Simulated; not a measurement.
# SrSiHRe, r2SCANh: a self-consistent calculation at fixed positions

Program: an electronic-structure code (development build), plane waves with its own PAW datasets. The cell is a known structure type with other elements put in, at an estimated volume. It was generated, and needn't be a real material.

## Input

Lengths are in Å, energies in eV and positions fractional. Keys for the starting density, mixing and convergence are left out.

```yaml
crystal:
  lattice:
    - [2.061596, 3.570788, 0.0]
    - [-2.061596, 3.570788, 0.0]
    - [0.0, 0.0, 4.92497]
  atoms:
    - { symbol: Sr, position: [0.0, 0.0, 0.0] }
    - { symbol: Si, position: [0.6667, 0.6666, 0.5494] }
    - { symbol: H, position: [0.6667, 0.6666, 0.9031] }
    - { symbol: Re, position: [0.3333, 0.3334, 0.4444], spin: 2.0 }
kpoints:
  mp_grid: { grid: [5, 5, 4], shift: [0, 0, 0] }
magnetization:
  spin_polarized: true
scf:
  occupations: { method: fermi_dirac, width: 0.0311 }
hamiltonian:
  pseudopotentials: { kind: paw }
  xc: r2scanh
basis:
  ecutwfc: 500
```

## Result

- Free energy: -15087.7535 eV per cell, -3771.9384 eV per atom (its zero depends on the PAW datasets)
- Energy extrapolated to zero smearing: -15087.7532 eV per cell
- Valence electrons: 30
- k-points at the start of the run: 33
- Spin: collinear
- Total spin moment of the cell: about 1.4 μB

Electrons near each atom are the smooth valence density's integral over a sphere (radii in Å: Sr 1.40, Si 1.40, H 0.66, Re 1.40). The spheres may overlap, only waves up to 11 Å⁻¹ are summed, and the values aren't ionic charges. The spin moments are the program's own, from other spheres that don't overlap.

| Atom | Electrons | Spin moment, μB |
|---|---|---|
| Sr 1 | 8.08 | 0.00 |
| Si 2 | 3.77 | -0.01 |
| H 3 | 0.69 | -0.01 |
| Re 4 | 13.70 | 0.98 |

Long-wave Fourier components of the smooth valence density, as its integral over the cell times exp(-iG·r), in electrons:

| h k l | d, Å | Re | Im |
|---|---|---|---|
| 0 0 1 | 4.925 | -5.78 | -2.77 |
| 0 1 0 | 3.571 | -0.56 | -6.39 |
| 1 0 0 | 3.571 | -0.52 | -6.34 |
| 1 1 0 | 3.571 | -0.52 | 6.34 |
| 0 1 1 | 2.891 | 5.39 | 7.25 |
| 0 1 -1 | 2.891 | 11.2 | 5.09 |
| 1 0 1 | 2.891 | 5.38 | 7.13 |
| 1 0 -1 | 2.891 | 11.2 | 5.16 |
| 1 1 1 | 2.891 | 11.2 | -5.16 |
| 1 1 -1 | 2.891 | 5.38 | -7.13 |
| 0 0 2 | 2.462 | 9.14 | 4.35 |
| 1 2 0 | 2.062 | 7.94 | 0.00 |
| 1 -1 0 | 2.062 | 7.94 | 0.00 |
| 2 1 0 | 2.062 | 7.85 | 0.00 |

This state isn't known to be the ground state.
